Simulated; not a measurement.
# N4Cl4H16, r2SCAN: a self-consistent calculation at fixed positions

Program: an electronic-structure code (development build), plane waves with its own PAW datasets. The cell is disordered. It was generated, and needn't be a real material.

## Input

Lengths are in Å, energies in eV and positions fractional. Keys for the starting density, mixing and convergence are left out.

```yaml
crystal:
  lattice:
    - [5.438299, -1.291332, 0.320669]
    - [1.252871, 7.190791, -0.596888]
    - [1.035266, -0.752836, 6.537351]
  atoms:
    - { symbol: "N", position: [0.283333, 0.87415, 0.306909] }
    - { symbol: "N", position: [0.921664, 0.998651, 0.017521] }
    - { symbol: "N", position: [0.379013, 0.065515, 0.964493] }
    - { symbol: "N", position: [0.853659, 0.181821, 0.380394] }
    - { symbol: Cl, position: [0.498135, 0.78609, 0.626424] }
    - { symbol: Cl, position: [0.482562, 0.515014, 0.226142] }
    - { symbol: Cl, position: [0.147726, 0.14828, 0.660233] }
    - { symbol: Cl, position: [0.98692, 0.73517, 0.652355] }
    - { symbol: H, position: [0.237823, 0.467795, 0.605084] }
    - { symbol: H, position: [0.059296, 0.572278, 0.228545] }
    - { symbol: H, position: [0.581784, 0.123914, 0.663085] }
    - { symbol: H, position: [0.246991, 0.162247, 0.28872] }
    - { symbol: H, position: [0.055339, 0.760734, 0.093964] }
    - { symbol: H, position: [0.502564, 0.310159, 0.474035] }
    - { symbol: H, position: [0.351131, 0.673206, 0.97607] }
    - { symbol: H, position: [0.283997, 0.442467, 0.862735] }
    - { symbol: H, position: [0.906283, 0.403212, 0.622401] }
    - { symbol: H, position: [0.580055, 0.842874, 0.033446] }
    - { symbol: H, position: [0.664013, 0.214667, 0.109251] }
    - { symbol: H, position: [0.977898, 0.515235, 0.890843] }
    - { symbol: H, position: [0.664992, 0.922242, 0.315811] }
    - { symbol: H, position: [0.58935, 0.36948, 0.741817] }
    - { symbol: H, position: [0.659016, 0.601567, 0.888215] }
    - { symbol: H, position: [0.118215, 0.330508, 0.172505] }
kpoints:
  mp_grid: { grid: [4, 3, 3], shift: [0.5, 0.0, 0.5] }
magnetization:
  spin_polarized: false
scf:
  occupations: { method: gaussian, width: 0.0184 }
  lower_state_search: "off"
hamiltonian:
  pseudopotentials: { kind: paw }
  xc: r2scan
basis:
  ecutwfc: 500
```

## Result

- Free energy: -6078.0321 eV per cell, -253.2513 eV per atom (its zero depends on the PAW datasets)
- Energy extrapolated to zero smearing: -6078.0314 eV per cell
- Valence electrons: 64
- k-points at the start of the run: 18
- Spin: not polarised

Electrons near each atom are the smooth valence density's integral over a sphere (radii in Å: N 1.02, Cl 1.28, H 0.66). The spheres may overlap, only waves up to 11 Å⁻¹ are summed, and the values aren't ionic charges.

| Atom | Electrons |
|---|---|
| N 1 | 4.06 |
| N 2 | 4.07 |
| N 3 | 4.07 |
| N 4 | 4.11 |
| Cl 5 | 5.99 |
| Cl 6 | 6.01 |
| Cl 7 | 5.97 |
| Cl 8 | 5.95 |
| H 9 | 0.38 |
| H 10 | 0.40 |
| H 11 | 0.37 |
| H 12 | 0.37 |
| H 13 | 0.40 |
| H 14 | 0.38 |
| H 15 | 0.40 |
| H 16 | 0.43 |
| H 17 | 0.39 |
| H 18 | 0.38 |
| H 19 | 0.35 |
| H 20 | 0.40 |
| H 21 | 0.35 |
| H 22 | 0.44 |
| H 23 | 0.40 |
| H 24 | 0.38 |

Long-wave Fourier components of the smooth valence density, as its integral over the cell times exp(-iG·r), in electrons:

| h k l | d, Å | Re | Im |
|---|---|---|---|
| 0 1 0 | 7.221 | 8.44 | 3.43 |
| 0 0 1 | 6.401 | -3.62 | 1.48 |
| 1 0 0 | 5.442 | -0.98 | -6.74 |
| 0 1 -1 | 5.204 | 4.57 | -3.87 |
| 1 0 1 | 4.704 | -1.05 | 4.70 |
| 0 1 1 | 4.462 | -0.88 | 0.66 |
| 1 -1 0 | 4.405 | 3.62 | 1.22 |
| 1 1 0 | 4.289 | 5.55 | -5.83 |
| 1 -1 1 | 4.214 | 6.45 | -0.87 |
| 1 0 -1 | 3.749 | -2.72 | -4.21 |
| 1 1 1 | 3.716 | -0.62 | -6.40 |
| 0 2 0 | 3.611 | -1.36 | -4.70 |
| 1 1 -1 | 3.428 | -1.21 | 14.2 |
| 0 2 -1 | 3.375 | 9.17 | 5.52 |

This state isn't known to be the ground state.
